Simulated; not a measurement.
# H2La, PBE: a self-consistent calculation at fixed positions

Program: an electronic-structure code (development build), plane waves with its own PAW datasets. The cell is a known structure type with other elements put in, at an estimated volume. It was generated, and needn't be a real material.

## Input

Lengths are in Å, energies in eV and positions fractional. Keys for the starting density, mixing and convergence are left out.

```yaml
crystal:
  lattice:
    - [0.0, 2.852625, 2.852625]
    - [2.852625, 0.0, 2.852625]
    - [2.852625, 2.852625, 0.0]
  atoms:
    - { symbol: H, position: [0.25, 0.25, 0.25] }
    - { symbol: H, position: [0.75, 0.75, 0.75] }
    - { symbol: La, position: [0.0, 0.0, 0.0] }
kpoints:
  mp_grid: { grid: [6, 6, 6], shift: [0.0, 0.0, 0.0] }
magnetization:
  spin_polarized: false
scf:
  occupations: { method: tetrahedron }
  lower_state_search: "off"
hamiltonian:
  pseudopotentials: { kind: paw }
  xc: pbe
basis:
  ecutwfc: 420
```

## Result

- Free energy: -6283.7185 eV per cell, -2094.5728 eV per atom (its zero depends on the PAW datasets)
- Valence electrons: 13
- k-points at the start of the run: 16
- Spin: not polarised

Electrons near each atom are the smooth valence density's integral over a sphere (radii in Å: H 0.66, La 1.40). The spheres may overlap, only waves up to 11 Å⁻¹ are summed, and the values aren't ionic charges.

| Atom | Electrons |
|---|---|
| H 1 | 0.66 |
| H 2 | 0.66 |
| La 3 | 8.15 |

Long-wave Fourier components of the smooth valence density, as its integral over the cell times exp(-iG·r), in electrons:

| h k l | d, Å | Re | Im |
|---|---|---|---|
| 0 0 1 | 3.294 | 4.58 | 0.00 |
| 0 1 0 | 3.294 | 4.58 | 0.00 |
| 1 0 0 | 3.294 | 4.58 | 0.00 |
| 1 1 1 | 3.294 | 4.58 | 0.00 |
| 0 1 1 | 2.853 | 2.21 | 0.00 |
| 1 0 1 | 2.853 | 2.21 | 0.00 |
| 1 1 0 | 2.853 | 2.21 | 0.00 |
| 1 2 1 | 2.017 | 2.48 | 0.00 |
| 2 1 1 | 2.017 | 2.48 | 0.00 |
| 0 1 -1 | 2.017 | 2.48 | 0.00 |
| 1 0 -1 | 2.017 | 2.48 | 0.00 |
| 1 1 2 | 2.017 | 2.48 | 0.00 |
| 1 -1 0 | 2.017 | 2.48 | 0.00 |
| 1 1 -1 | 1.720 | 0.66 | 0.00 |

This state isn't known to be the ground state.
